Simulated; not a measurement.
# N6Pb2Tl8, r2SCAN: a self-consistent calculation at fixed positions

Program: an electronic-structure code (development build), plane waves with its own PAW datasets. The cell is a slab in vacuum. It was generated, and needn't be a real material.

## Input

Lengths are in Å, energies in eV and positions fractional. Keys for the starting density, mixing and convergence are left out.

```yaml
crystal:
  lattice:
    - [7.767157, 0.0, 0.0]
    - [0.008245, -7.768441, 0.0]
    - [0.0, 0.0, 20.91834664]
  atoms:
    - { symbol: "N", position: [0.581073, 0.417058, 0.45717656] }
    - { symbol: "N", position: [0.0799, 0.919443, 0.45474619] }
    - { symbol: "N", position: [0.910845, 0.255369, 0.5910565] }
    - { symbol: "N", position: [0.735166, 0.751075, 0.59365814] }
    - { symbol: "N", position: [0.245575, 0.583145, 0.59254] }
    - { symbol: "N", position: [0.414696, 0.081169, 0.59235242] }
    - { symbol: Pb, position: [0.590076, 0.41602, 0.59285562] }
    - { symbol: Pb, position: [0.076056, 0.916952, 0.59039997] }
    - { symbol: Tl, position: [0.726607, 0.073636, 0.50646495] }
    - { symbol: Tl, position: [0.935963, 0.56569, 0.50528483] }
    - { symbol: Tl, position: [0.436997, 0.771416, 0.50794927] }
    - { symbol: Tl, position: [0.21932, 0.275737, 0.50430942] }
    - { symbol: Tl, position: [0.726396, 0.771739, 0.4078164] }
    - { symbol: Tl, position: [0.931271, 0.280682, 0.40873227] }
    - { symbol: Tl, position: [0.426629, 0.07291, 0.40888968] }
    - { symbol: Tl, position: [0.229903, 0.571667, 0.40634187] }
kpoints:
  mp_grid: { grid: [3, 3, 1], shift: [0.0, 0.0, 0.0] }
magnetization:
  spin_polarized: false
scf:
  occupations: { method: gaussian, width: 0.1236 }
  lower_state_search: "off"
hamiltonian:
  pseudopotentials: { kind: paw }
  xc: r2scan
efield:
  axis: 3
  dipole_correction: true
  amplitude: -0.204
basis:
  ecutwfc: 500
```

## Result

- Free energy: -117792.6133 eV per cell, -7362.0383 eV per atom (its zero depends on the PAW datasets)
- Energy extrapolated to zero smearing: -117792.5139 eV per cell
- Valence electrons: 162
- k-points at the start of the run: 5
- Spin: not polarised

Electrons near each atom are the smooth valence density's integral over a sphere (radii in Å: N 1.02, Pb 1.40, Tl 1.40). The spheres may overlap, only waves up to 11 Å⁻¹ are summed, and the values aren't ionic charges.

| Atom | Electrons |
|---|---|
| N 1 | 4.30 |
| N 2 | 4.30 |
| N 3 | 4.28 |
| N 4 | 4.26 |
| N 5 | 4.26 |
| N 6 | 4.25 |
| Pb 7 | 11.73 |
| Pb 8 | 11.72 |
| Tl 9 | 11.20 |
| Tl 10 | 11.21 |
| Tl 11 | 11.19 |
| Tl 12 | 11.21 |
| Tl 13 | 11.21 |
| Tl 14 | 11.23 |
| Tl 15 | 11.21 |
| Tl 16 | 11.21 |

Long-wave Fourier components of the smooth valence density, as its integral over the cell times exp(-iG·r), in electrons:

| h k l | d, Å | Re | Im |
|---|---|---|---|
| 0 0 1 | 20.918 | -143 | -2.62 |
| 0 0 2 | 10.459 | 95.1 | 4.12 |
| 0 1 0 | 7.768 | -1.26 | -0.52 |
| 1 0 0 | 7.767 | 0.57 | 0.87 |
| 0 1 1 | 7.282 | 0.93 | 0.94 |
| 0 1 -1 | 7.282 | 1.02 | 0.27 |
| 1 0 1 | 7.281 | -1.64 | -1.06 |
| 1 0 -1 | 7.281 | 0.36 | -0.46 |
| 0 0 3 | 6.973 | -36.9 | -4.13 |
| 0 1 2 | 6.236 | -0.09 | -1.36 |
| 0 1 -2 | 6.236 | -0.52 | -0.24 |
| 1 0 2 | 6.236 | 2.31 | 0.88 |
| 1 0 -2 | 6.236 | -0.75 | 0.04 |
| 1 1 0 | 5.496 | -3.35 | -1.09 |

This state isn't known to be the ground state.
